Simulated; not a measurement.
# B2Br6Cl, revPBE: a self-consistent calculation at fixed positions

Program: an electronic-structure code (development build), plane waves with its own PAW datasets. The cell is a crystal's, with a point defect. It was generated, and needn't be a real material.

## Input

Lengths are in Å, energies in eV and positions fractional. Keys for the starting density, mixing and convergence are left out.

```yaml
crystal:
  lattice:
    - [6.495033, -0.018417, 0.040605]
    - [-3.263467, 5.731487, 0.074904]
    - [0.043233, 0.117051, 6.846738]
  atoms:
    - { symbol: B, position: [0.324593, 0.661048, 0.25604] }
    - { symbol: B, position: [0.668863, 0.339871, 0.750322] }
    - { symbol: Br, position: [0.044631, 0.369425, 0.250118] }
    - { symbol: Br, position: [0.685658, 0.038803, 0.7563] }
    - { symbol: Br, position: [0.641809, 0.686809, 0.247604] }
    - { symbol: Br, position: [0.943096, 0.6343, 0.752372] }
    - { symbol: Br, position: [0.311456, 0.95627, 0.240108] }
    - { symbol: Br, position: [0.363017, 0.314101, 0.745545] }
    - { symbol: Cl, position: [0.983835, 0.066553, 0.980172] }
kpoints:
  mp_grid: { grid: [3, 3, 3], shift: [0.0, 0.0, 0.0] }
magnetization:
  spin_polarized: true
scf:
  occupations: { method: tetrahedron }
hamiltonian:
  pseudopotentials: { kind: paw }
  xc: revpbe
total_charge: -1
basis:
  ecutwfc: 420
```

## Result

- Free energy: -18118.8789 eV per cell, -2013.2088 eV per atom (its zero depends on the PAW datasets)
- Valence electrons: 56
- k-points at the start of the run: 14
- Spin: collinear, with every site's spin moment under 0.01 μB

Electrons near each atom are the smooth valence density's integral over a sphere (radii in Å: B 1.15, Br 1.40, Cl 1.28). The spheres may overlap, only waves up to 11 Å⁻¹ are summed, and the values aren't ionic charges.

| Atom | Electrons |
|---|---|
| B 1 | 2.98 |
| B 2 | 3.04 |
| Br 3 | 6.28 |
| Br 4 | 6.24 |
| Br 5 | 6.19 |
| Br 6 | 6.27 |
| Br 7 | 6.18 |
| Br 8 | 6.28 |
| Cl 9 | 6.41 |

Long-wave Fourier components of the smooth valence density, as its integral over the cell times exp(-iG·r), in electrons:

| h k l | d, Å | Re | Im |
|---|---|---|---|
| 0 0 1 | 6.843 | 6.66 | 0.81 |
| 0 1 0 | 5.720 | 1.95 | -2.13 |
| 1 -1 0 | 5.662 | 2.18 | 2.52 |
| 1 0 0 | 5.633 | 2.77 | 1.01 |
| 0 1 1 | 4.463 | 13.0 | -1.21 |
| 1 0 1 | 4.410 | -2.67 | 0.88 |
| 1 -1 -1 | 4.375 | -2.61 | 1.38 |
| 1 -1 1 | 4.351 | 11.0 | 3.40 |
| 0 1 -1 | 4.317 | -2.37 | -2.50 |
| 1 0 -1 | 4.292 | 12.8 | 0.39 |
| 0 0 2 | 3.422 | -19.8 | 0.77 |
| 1 -2 0 | 3.297 | -3.43 | 3.29 |
| 1 1 0 | 3.280 | -3.06 | -1.28 |
| 2 -1 0 | 3.247 | -3.31 | 2.57 |

This state isn't known to be the ground state.
